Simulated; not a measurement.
# Se4Na6Au2, r2SCAN: a self-consistent calculation at fixed positions

Program: an electronic-structure code (development build), plane waves with its own PAW datasets. The cell is a known structure type with other elements put in, at an estimated volume. It was generated, and needn't be a real material.

## Input

Lengths are in Å, energies in eV and positions fractional. Keys for the starting density, mixing and convergence are left out.

```yaml
crystal:
  lattice:
    - [3.949756, 2.280392, 5.758913]
    - [-3.949756, 2.280392, 5.758913]
    - [0.0, -4.560784, 5.758913]
  atoms:
    - { symbol: Se, position: [0.138, 0.138, 0.138] }
    - { symbol: Se, position: [0.362, 0.362, 0.362] }
    - { symbol: Se, position: [0.862, 0.862, 0.862] }
    - { symbol: Se, position: [0.638, 0.638, 0.638] }
    - { symbol: Na, position: [0.97, 0.53, 0.25] }
    - { symbol: Na, position: [0.25, 0.97, 0.53] }
    - { symbol: Na, position: [0.53, 0.25, 0.97] }
    - { symbol: Na, position: [0.03, 0.47, 0.75] }
    - { symbol: Na, position: [0.75, 0.03, 0.47] }
    - { symbol: Na, position: [0.47, 0.75, 0.03] }
    - { symbol: Au, position: [0.0, 0.0, 0.0] }
    - { symbol: Au, position: [0.5, 0.5, 0.5] }
kpoints:
  mp_grid: { grid: [3, 3, 3], shift: [0.0, 0.0, 0.0] }
magnetization:
  spin_polarized: false
scf:
  occupations: { method: fermi_dirac, width: 0.0544 }
  lower_state_search: "off"
hamiltonian:
  pseudopotentials: { kind: paw }
  xc: r2scan
basis:
  ecutwfc: 500
```

## Result

- Free energy: -57183.5396 eV per cell, -4765.2950 eV per atom (its zero depends on the PAW datasets)
- Energy extrapolated to zero smearing: -57183.5396 eV per cell
- Valence electrons: 156
- k-points at the start of the run: 6
- Spin: not polarised

Electrons near each atom are the smooth valence density's integral over a sphere (radii in Å: Se 1.40, Na 1.40, Au 1.40). The spheres may overlap, only waves up to 11 Å⁻¹ are summed, and the values aren't ionic charges.

| Atom | Electrons |
|---|---|
| Se 1 | 15.17 |
| Se 2 | 15.17 |
| Se 3 | 15.17 |
| Se 4 | 15.17 |
| Na 5 | 8.23 |
| Na 6 | 8.23 |
| Na 7 | 8.23 |
| Na 8 | 8.23 |
| Na 9 | 8.23 |
| Na 10 | 8.23 |
| Au 11 | 17.98 |
| Au 12 | 17.98 |

Long-wave Fourier components of the smooth valence density, as the integral over the cell of the density times exp(-iG·r), in electrons:

| h k l | d, Å | Re | Im |
|---|---|---|---|
| 0 1 1 | 5.363 | 13.3 | 0.00 |
| 1 0 1 | 5.363 | 13.3 | 0.00 |
| 1 1 0 | 5.363 | 13.3 | 0.00 |
| 0 1 -1 | 3.950 | 60.2 | 0.00 |
| 1 0 -1 | 3.950 | 60.2 | 0.00 |
| 1 -1 0 | 3.950 | 60.2 | 0.00 |
| 1 1 2 | 3.652 | -10.5 | 0.00 |
| 1 2 1 | 3.652 | -10.5 | 0.00 |
| 2 1 1 | 3.652 | -10.5 | 0.00 |
| 0 1 2 | 3.257 | 32.0 | 0.00 |
| 0 2 1 | 3.257 | -32.0 | 0.00 |
| 1 0 2 | 3.257 | -32.0 | 0.00 |
| 1 2 0 | 3.257 | 32.0 | 0.00 |
| 2 0 1 | 3.257 | 32.0 | 0.00 |

This state isn't known to be the ground state.
